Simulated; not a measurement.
# Se15Sn2Mo12, BLYP: a self-consistent calculation at fixed positions

Program: an electronic-structure code (development build), plane waves with its own PAW datasets. The cell is a crystal's, with a point defect. It was generated, and needn't be a real material.

## Input

Lengths are in Å, energies in eV and positions fractional. Keys for the starting density, mixing and convergence are left out.

```yaml
crystal:
  lattice:
    - [4.751631, 8.164148, -0.142363]
    - [-4.604546, 2.568295, 3.825989]
    - [4.87927, -2.93141, 8.236033]
  atoms:
    - { symbol: Se, position: [0.005395, 0.23478, 0.243483] }
    - { symbol: Se, position: [0.503064, 0.238844, 0.741464] }
    - { symbol: Se, position: [0.995997, 0.749635, 0.758433] }
    - { symbol: Se, position: [0.511719, 0.741199, 0.251456] }
    - { symbol: Se, position: [0.31713, 0.127182, 0.063325] }
    - { symbol: Se, position: [0.807237, 0.127561, 0.557703] }
    - { symbol: Se, position: [0.813723, 0.385103, 0.94204] }
    - { symbol: Se, position: [0.36674, 0.742988, 0.756521] }
    - { symbol: Se, position: [0.880005, 0.730707, 0.253044] }
    - { symbol: Se, position: [0.176667, 0.874585, 0.439012] }
    - { symbol: Se, position: [0.674327, 0.864921, 0.928866] }
    - { symbol: Se, position: [0.182621, 0.632191, 0.062978] }
    - { symbol: Se, position: [0.687575, 0.608861, 0.551269] }
    - { symbol: Se, position: [0.129228, 0.248322, 0.746687] }
    - { symbol: Se, position: [0.636323, 0.257119, 0.248184] }
    - { symbol: Sn, position: [0.000452, 0.99555, 0.997481] }
    - { symbol: Sn, position: [0.49485, 0.011541, 0.494537] }
    - { symbol: Mo, position: [0.332776, 0.415896, 0.899455] }
    - { symbol: Mo, position: [0.837076, 0.419876, 0.394213] }
    - { symbol: Mo, position: [0.08149, 0.213736, 0.48693] }
    - { symbol: Mo, position: [0.58329, 0.230234, 0.994466] }
    - { symbol: Mo, position: [0.081829, 0.556695, 0.31827] }
    - { symbol: Mo, position: [0.593843, 0.56169, 0.822638] }
    - { symbol: Mo, position: [0.165553, 0.574211, 0.616353] }
    - { symbol: Mo, position: [0.668582, 0.578483, 0.102489] }
    - { symbol: Mo, position: [0.429536, 0.753125, 0.019171] }
    - { symbol: Mo, position: [0.931514, 0.760459, 0.511056] }
    - { symbol: Mo, position: [0.402519, 0.437276, 0.185704] }
    - { symbol: Mo, position: [0.913577, 0.438646, 0.680542] }
kpoints:
  mp_grid: { grid: [2, 3, 2], shift: [0.0, 0.5, 0.5] }
magnetization:
  spin_polarized: false
scf:
  occupations: { method: methfessel_paxton, width: 0.0314 }
  lower_state_search: "off"
hamiltonian:
  pseudopotentials: { kind: paw }
  xc: blyp
basis:
  ecutwfc: 420
```

## Result

- Free energy: -153918.7942 eV per cell, -5307.5446 eV per atom (its zero depends on the PAW datasets)
- Energy extrapolated to zero smearing: -153918.7935 eV per cell
- Valence electrons: 436
- k-points at the start of the run: 6
- Spin: not polarised

Electrons near each atom are the smooth valence density's integral over a sphere (radii in Å: Se 1.40, Sn 1.40, Mo 1.40). The spheres may overlap, only waves up to 11 Å⁻¹ are summed, and the values aren't ionic charges.

| Atom | Electrons |
|---|---|
| Se 1 | 15.36 |
| Se 2 | 15.26 |
| Se 3 | 15.43 |
| Se 4 | 15.51 |
| Se 5 | 15.30 |
| Se 6 | 15.23 |
| Se 7 | 15.30 |
| Se 8 | 15.26 |
| Se 9 | 15.44 |
| Se 10 | 15.35 |
| Se 11 | 15.40 |
| Se 12 | 15.21 |
| Se 13 | 15.21 |
| Se 14 | 15.31 |
| Se 15 | 15.28 |
| Sn 16 | 12.02 |
| Sn 17 | 11.99 |
| Mo 18 | 12.89 |
| Mo 19 | 13.06 |
| Mo 20 | 12.73 |
| Mo 21 | 12.87 |
| Mo 22 | 13.00 |
| Mo 23 | 12.94 |
| Mo 24 | 12.86 |
| Mo 25 | 13.06 |
| Mo 26 | 13.00 |
| Mo 27 | 12.95 |
| Mo 28 | 12.88 |
| Mo 29 | 12.97 |

Long-wave Fourier components of the smooth valence density, as its integral over the cell times exp(-iG·r), in electrons:

| h k l | d, Å | Re | Im |
|---|---|---|---|
| 0 0 1 | 10.007 | 14.9 | 3.44 |
| 1 0 0 | 9.443 | 8.44 | 14.9 |
| 1 0 -1 | 6.937 | -69.6 | -9.88 |
| 1 0 1 | 6.801 | -52.4 | -14.9 |
| 0 1 0 | 6.511 | -51.7 | 9.31 |
| 0 1 1 | 5.515 | -8.55 | -6.22 |
| 1 -1 0 | 5.419 | -11.7 | -12.4 |
| 0 1 -1 | 5.401 | -14.0 | -2.73 |
| 1 1 0 | 5.303 | 4.81 | -14.7 |
| 0 0 2 | 5.003 | 7.11 | -7.85 |
| 1 -1 -1 | 4.827 | 31.0 | 6.20 |
| 2 0 0 | 4.721 | 31.4 | -16.0 |
| 1 -1 1 | 4.706 | 25.3 | 10.4 |
| 1 1 1 | 4.700 | 5.12 | 5.66 |

This state isn't known to be the ground state.
